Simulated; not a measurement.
# Br6TeCs2, a composed functional: a self-consistent calculation at fixed positions

Program: an electronic-structure code (development build), plane waves with its own PAW datasets. The cell matches entry 7222860 of the Crystallography Open Database, at 1.042 times its volume per atom.

## Input

Lengths are in Å, energies in eV and positions fractional. Keys for the starting density, mixing and convergence are left out.

```yaml
crystal:
  lattice:
    - [0.0, 5.511521, 5.511521]
    - [5.511521, 0.0, 5.511521]
    - [5.511521, 5.511521, 0.0]
  atoms:
    - { symbol: Br, position: [0.7514, 0.2486, 0.2486] }
    - { symbol: Br, position: [0.2486, 0.7514, 0.2486] }
    - { symbol: Br, position: [0.2486, 0.7514, 0.7514] }
    - { symbol: Br, position: [0.7514, 0.2486, 0.7514] }
    - { symbol: Br, position: [0.2486, 0.2486, 0.7514] }
    - { symbol: Br, position: [0.7514, 0.7514, 0.2486] }
    - { symbol: Te, position: [0.0, 0.0, 0.0] }
    - { symbol: Cs, position: [0.25, 0.25, 0.25] }
    - { symbol: Cs, position: [0.75, 0.75, 0.75] }
kpoints:
  mp_grid: { grid: [2, 2, 2], shift: [0, 0, 0] }
magnetization:
  spin_polarized: false
scf:
  occupations: { method: fermi_dirac }
hamiltonian:
  pseudopotentials: { kind: paw }
  xc:
    exchange: pbe
    correlation: pbe
    exx: [{ coeff: 0.213, omega: 0.923 }, { coeff: 0.054 }]
basis:
  ecutwfc: 420
```

## Result

The hybrid ran on the mesh above. Its free energy and density were then corrected to a 3×3×3 mesh, by adding the change that a PBE run showed between the two meshes.

- Free energy: -35048.6888 eV per cell, -3894.2988 eV per atom (its zero depends on the PAW datasets)
- Valence electrons: 76
- k-points at the start of the run: 3
- Spin: not polarised

Electrons near each atom are the smooth valence density's integral over a sphere (radii in Å: Br 1.40, Te 1.40, Cs 1.40). The spheres may overlap, only waves up to 11 Å⁻¹ are summed, and the values aren't ionic charges.

| Atom | Electrons |
|---|---|
| Br 1 | 6.04 |
| Br 2 | 6.04 |
| Br 3 | 6.04 |
| Br 4 | 6.04 |
| Br 5 | 6.04 |
| Br 6 | 6.04 |
| Te 7 | 13.75 |
| Cs 8 | 6.68 |
| Cs 9 | 6.68 |

Long-wave Fourier components of the smooth valence density, as its integral over the cell times exp(-iG·r), in electrons:

| h k l | d, Å | Re | Im |
|---|---|---|---|
| 0 0 1 | 6.364 | 14.0 | 0.00 |
| 0 1 0 | 6.364 | 14.0 | 0.00 |
| 1 0 0 | 6.364 | 14.0 | 0.00 |
| 1 1 1 | 6.364 | 14.0 | 0.00 |
| 0 1 1 | 5.511 | 11.5 | 0.00 |
| 1 0 1 | 5.511 | 11.5 | 0.00 |
| 1 1 0 | 5.511 | 11.5 | 0.00 |
| 1 2 1 | 3.897 | 11.6 | 0.00 |
| 2 1 1 | 3.897 | 11.6 | 0.00 |
| 0 1 -1 | 3.897 | 11.6 | 0.00 |
| 1 0 -1 | 3.897 | 11.6 | 0.00 |
| 1 1 2 | 3.897 | 11.6 | 0.00 |
| 1 -1 0 | 3.897 | 11.6 | 0.00 |
| 0 1 2 | 3.324 | 9.90 | 0.00 |

This state isn't known to be the ground state.
